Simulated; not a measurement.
# SnSb, r2SCAN: a self-consistent calculation at fixed positions

Program: an electronic-structure code (development build), plane waves with its own PAW datasets. The cell is a known structure type with other elements put in, then strained and with its atoms displaced. It was generated, and needn't be a real material.

## Input

Lengths are in Å, energies in eV and positions fractional. Keys for the starting density, mixing and convergence are left out.

```yaml
crystal:
  lattice:
    - [2.154307, 3.758444, -0.022215]
    - [-1.950118, 3.640556, 0.008799]
    - [-0.095893, -2.473284, 3.676259]
  atoms:
    - { symbol: Sn, position: [0.993417, 0.997052, 0.989682] }
    - { symbol: Sb, position: [0.508276, 0.502372, 0.506226] }
kpoints:
  mp_grid: { grid: [5, 5, 5], shift: [0.0, 0.0, 0.5] }
magnetization:
  spin_polarized: false
scf:
  occupations: { method: fermi_dirac, width: 0.0253 }
  lower_state_search: "off"
hamiltonian:
  pseudopotentials: { kind: paw }
  xc: r2scan
basis:
  ecutwfc: 500
```

## Result

- Free energy: -12537.6101 eV per cell, -6268.8051 eV per atom (its zero depends on the PAW datasets)
- Energy extrapolated to zero smearing: -12537.6085 eV per cell
- Valence electrons: 29
- k-points at the start of the run: 63
- Spin: not polarised

Electrons near each atom are the smooth valence density's integral over a sphere (radii in Å: Sn 1.40, Sb 1.40). The spheres may overlap, only waves up to 11 Å⁻¹ are summed, and the values aren't ionic charges.

| Atom | Electrons |
|---|---|
| Sn 1 | 12.19 |
| Sb 2 | 13.11 |

Long-wave Fourier components of the smooth valence density, as the integral over the cell of the density times exp(-iG·r), in electrons:

| h k l | d, Å | Re | Im |
|---|---|---|---|
| 0 0 1 | 3.671 | -0.84 | 1.01 |
| 1 1 -1 | 3.506 | -0.80 | 0.23 |
| 1 0 0 | 3.469 | -0.80 | 0.89 |
| 0 1 0 | 3.349 | -0.78 | 0.31 |
| 1 0 -1 | 3.077 | 17.3 | -0.31 |
| 1 1 0 | 3.064 | 17.3 | -0.11 |
| 0 1 -1 | 2.940 | 16.7 | -0.16 |
| 1 1 -2 | 2.211 | 12.4 | -0.34 |
| 1 0 1 | 2.188 | 12.2 | 0.03 |
| 0 1 1 | 2.177 | 12.2 | 0.14 |
| 2 1 -1 | 2.166 | 12.1 | -0.30 |
| 1 2 -1 | 2.061 | 11.4 | -0.18 |
| 1 -1 0 | 2.050 | 11.4 | -0.10 |
| 1 0 -2 | 1.902 | -0.62 | -0.59 |

This state isn't known to be the ground state.
